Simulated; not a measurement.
# Sb4Br2, r2SCAN: a self-consistent calculation at fixed positions

Program: an electronic-structure code (development build), plane waves with its own PAW datasets. The cell is a known structure type with other elements put in, at an estimated volume. It was generated, and needn't be a real material.

## Input

Lengths are in Å, energies in eV and positions fractional. Keys for the starting density, mixing and convergence are left out.

```yaml
crystal:
  lattice:
    - [-3.593744, 3.593744, 3.136909]
    - [3.593744, -3.593744, 3.136909]
    - [3.593744, 3.593744, -3.136909]
  atoms:
    - { symbol: Sb, position: [0.65159, 0.15159, 0.80318] }
    - { symbol: Sb, position: [0.15159, 0.34841, 0.5] }
    - { symbol: Sb, position: [0.34841, 0.84841, 0.19682] }
    - { symbol: Sb, position: [0.84841, 0.65159, 0.5] }
    - { symbol: Br, position: [0.25, 0.25, 0.0] }
    - { symbol: Br, position: [0.75, 0.75, 0.0] }
kpoints:
  mp_grid: { grid: [4, 4, 4], shift: [0.0, 0.0, 0.0] }
magnetization:
  spin_polarized: false
scf:
  occupations: { method: fermi_dirac }
  lower_state_search: "off"
hamiltonian:
  pseudopotentials: { kind: paw }
  xc: r2scan
basis:
  ecutwfc: 500
```

## Result

- Free energy: -31578.7161 eV per cell, -5263.1194 eV per atom (its zero depends on the PAW datasets)
- Energy extrapolated to zero smearing: -31578.6531 eV per cell
- Valence electrons: 74
- k-points at the start of the run: 13
- Spin: not polarised

Electrons near each atom are the smooth valence density's integral over a sphere (radii in Å: Sb 1.40, Br 1.40). The spheres may overlap, only waves up to 11 Å⁻¹ are summed, and the values aren't ionic charges.

| Atom | Electrons |
|---|---|
| Sb 1 | 12.84 |
| Sb 2 | 12.84 |
| Sb 3 | 12.84 |
| Sb 4 | 12.84 |
| Br 5 | 6.12 |
| Br 6 | 6.12 |

Long-wave Fourier components of the smooth valence density, as its integral over the cell times exp(-iG·r), in electrons:

| h k l | d, Å | Re | Im |
|---|---|---|---|
| 0 0 1 | 5.082 | -6.03 | 0.00 |
| 1 -1 0 | 5.082 | -6.03 | 0.00 |
| 1 -1 1 | 3.594 | -5.62 | 0.00 |
| 1 -1 -1 | 3.594 | -5.62 | 0.00 |
| 1 1 -1 | 3.137 | 30.3 | 0.00 |
| 0 1 1 | 2.861 | 26.0 | 0.00 |
| 0 1 -2 | 2.861 | -26.0 | 0.00 |
| 1 0 1 | 2.861 | -26.0 | 0.00 |
| 1 0 -2 | 2.861 | 26.0 | 0.00 |
| 1 -2 0 | 2.861 | -26.0 | 0.00 |
| 1 -2 1 | 2.861 | 26.0 | 0.00 |
| 2 -1 0 | 2.861 | 26.0 | 0.00 |
| 2 -1 -1 | 2.861 | -26.0 | 0.00 |
| 0 2 -1 | 2.669 | -15.2 | 0.00 |

This state isn't known to be the ground state.
